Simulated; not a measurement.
# CuZr2Sb3, a composed functional: a self-consistent calculation at fixed positions

Program: an electronic-structure code (development build), plane waves with its own PAW datasets. The cell is strained, with displaced atoms. It was generated, and needn't be a real material.

## Input

Lengths are in Å, energies in eV and positions fractional. Keys for the starting density, mixing and convergence are left out.

```yaml
crystal:
  lattice:
    - [4.026152, -0.057547, -0.073712]
    - [-0.057547, 3.850156, 0.008251]
    - [-0.162695, 0.018211, 8.474518]
  atoms:
    - { symbol: Cu, position: [0.994498, 0.955586, 0.011806] }
    - { symbol: Zr, position: [0.964885, 0.435463, 0.742784] }
    - { symbol: Zr, position: [0.5247, 0.006929, 0.254624] }
    - { symbol: Sb, position: [0.539575, 0.485241, 0.998964] }
    - { symbol: Sb, position: [0.004907, 0.471734, 0.37786] }
    - { symbol: Sb, position: [0.541529, 0.984982, 0.599857] }
kpoints:
  mp_grid: { grid: [3, 3, 2], shift: [0, 0, 0] }
magnetization:
  spin_polarized: false
scf:
  occupations: { method: fermi_dirac }
hamiltonian:
  pseudopotentials: { kind: paw }
  xc:
    exchange: pbe
    correlation: pbe
    exx: { coeff: 0.185, omega: 0.206 }
basis:
  ecutwfc: 420
```

## Result

The hybrid ran on the mesh above. Its free energy and density were then corrected to a 5×5×2 mesh, by adding the change that a PBE run showed between the two meshes.

- Free energy: -34460.4952 eV per cell, -5743.4159 eV per atom (its zero depends on the PAW datasets)
- Valence electrons: 88
- k-points at the start of the run: 10
- Spin: not polarised

Electrons near each atom are the smooth valence density's integral over a sphere (radii in Å: Cu 1.40, Zr 1.40, Sb 1.40). The spheres may overlap, only waves up to 11 Å⁻¹ are summed, and the values aren't ionic charges.

| Atom | Electrons |
|---|---|
| Cu 1 | 18.57 |
| Zr 2 | 10.00 |
| Zr 3 | 10.05 |
| Sb 4 | 13.32 |
| Sb 5 | 13.24 |
| Sb 6 | 13.27 |

Long-wave Fourier components of the smooth valence density, as its integral over the cell times exp(-iG·r), in electrons:

| h k l | d, Å | Re | Im |
|---|---|---|---|
| 0 0 1 | 8.470 | 10.1 | -2.77 |
| 0 0 2 | 4.235 | 15.2 | -2.01 |
| 1 0 0 | 4.023 | 5.82 | 8.70 |
| 0 1 0 | 3.849 | 5.53 | -0.76 |
| 1 0 -1 | 3.688 | 8.51 | 1.16 |
| 1 0 1 | 3.582 | 4.07 | 0.83 |
| 0 1 1 | 3.509 | 4.97 | 2.28 |
| 0 1 -1 | 3.499 | 3.08 | 5.69 |
| 1 0 -2 | 2.973 | 1.03 | -12.6 |
| 1 0 2 | 2.864 | 6.21 | 14.5 |
| 0 1 2 | 2.853 | 9.61 | -12.1 |
| 0 1 -2 | 2.843 | 4.34 | 23.4 |
| 0 0 3 | 2.823 | 31.8 | -1.18 |
| 1 -1 0 | 2.822 | -5.20 | -0.01 |

This state isn't known to be the ground state.
